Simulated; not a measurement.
# Cu4NiSi2Se7, a composed functional: a self-consistent calculation at fixed positions

Program: an electronic-structure code (development build), plane waves with its own PAW datasets. The cell is a known structure type with other elements put in, at an estimated volume. It was generated, and needn't be a real material.

## Input

Lengths are in Å, energies in eV and positions fractional. Keys for the starting density, mixing and convergence are left out.

```yaml
crystal:
  lattice:
    - [0.0, 5.530054, 0.0]
    - [6.011448, -2.765027, 0.0]
    - [1.288431, 0.0, -8.400331]
  atoms:
    - { symbol: Cu, position: [0.716, 0.42, 0.8605] }
    - { symbol: Cu, position: [0.296, 0.58, 0.1395] }
    - { symbol: Ni, position: [0.0, 0.0, 0.0] }
    - { symbol: Cu, position: [0.1599, 0.2818, 0.564] }
    - { symbol: Cu, position: [0.8781, 0.7182, 0.436] }
    - { symbol: Si, position: [0.4205, 0.851, 0.7157] }
    - { symbol: Si, position: [0.5695, 0.149, 0.2843] }
    - { symbol: Se, position: [0.0621, 0.5722, 0.6503] }
    - { symbol: Se, position: [0.4899, 0.4278, 0.3497] }
    - { symbol: Se, position: [0.3257, 0.1254, 0.7826] }
    - { symbol: Se, position: [0.2003, 0.8746, 0.2174] }
    - { symbol: Se, position: [0.605, 0.724, 0.9107] }
    - { symbol: Se, position: [0.881, 0.276, 0.0893] }
    - { symbol: Se, position: [0.721, 0.0, 0.5] }
kpoints:
  mp_grid: { grid: [4, 3, 2], shift: [0.0, 0.0, 0.5] }
magnetization:
  spin_polarized: false
scf:
  occupations: { method: fermi_dirac }
  lower_state_search: "off"
hamiltonian:
  pseudopotentials: { kind: paw }
  xc: { exchange: r2scan, correlation: pbe }
basis:
  ecutwfc: 500
```

## Result

- Free energy: -71993.4891 eV per cell, -5142.3921 eV per atom (its zero depends on the PAW datasets)
- Energy extrapolated to zero smearing: -71993.3755 eV per cell
- Valence electrons: 214
- k-points at the start of the run: 12
- Spin: not polarised

Electrons near each atom are the smooth valence density's integral over a sphere (radii in Å: Cu 1.40, Ni 1.38, Si 1.40, Se 1.40). The spheres may overlap, only waves up to 11 Å⁻¹ are summed, and the values aren't ionic charges.

| Atom | Electrons |
|---|---|
| Cu 1 | 18.65 |
| Cu 2 | 18.65 |
| Ni 3 | 17.59 |
| Cu 4 | 18.67 |
| Cu 5 | 18.67 |
| Si 6 | 3.91 |
| Si 7 | 3.91 |
| Se 8 | 15.36 |
| Se 9 | 15.36 |
| Se 10 | 15.36 |
| Se 11 | 15.36 |
| Se 12 | 15.36 |
| Se 13 | 15.36 |
| Se 14 | 15.36 |

Long-wave Fourier components of the smooth valence density, as its integral over the cell times exp(-iG·r), in electrons:

| h k l | d, Å | Re | Im |
|---|---|---|---|
| 0 0 1 | 8.400 | 4.55 | 0.00 |
| 0 1 0 | 5.942 | -13.9 | 0.00 |
| 0 1 1 | 5.240 | 20.4 | 0.00 |
| 1 0 0 | 5.014 | 18.5 | -2.59 |
| 1 -1 0 | 5.014 | 18.5 | -2.59 |
| 0 1 -1 | 4.537 | -13.3 | 0.00 |
| 1 0 1 | 4.432 | -16.1 | 2.34 |
| 1 -1 -1 | 4.432 | -16.1 | 2.34 |
| 0 0 2 | 4.200 | 21.0 | 0.00 |
| 1 0 -1 | 4.189 | 3.64 | 2.74 |
| 1 -1 1 | 4.189 | 3.64 | 2.74 |
| 0 1 2 | 3.705 | 4.36 | 0.00 |
| 1 0 2 | 3.326 | -19.1 | -0.03 |
| 1 -1 -2 | 3.326 | -19.1 | -0.03 |

This state isn't known to be the ground state.
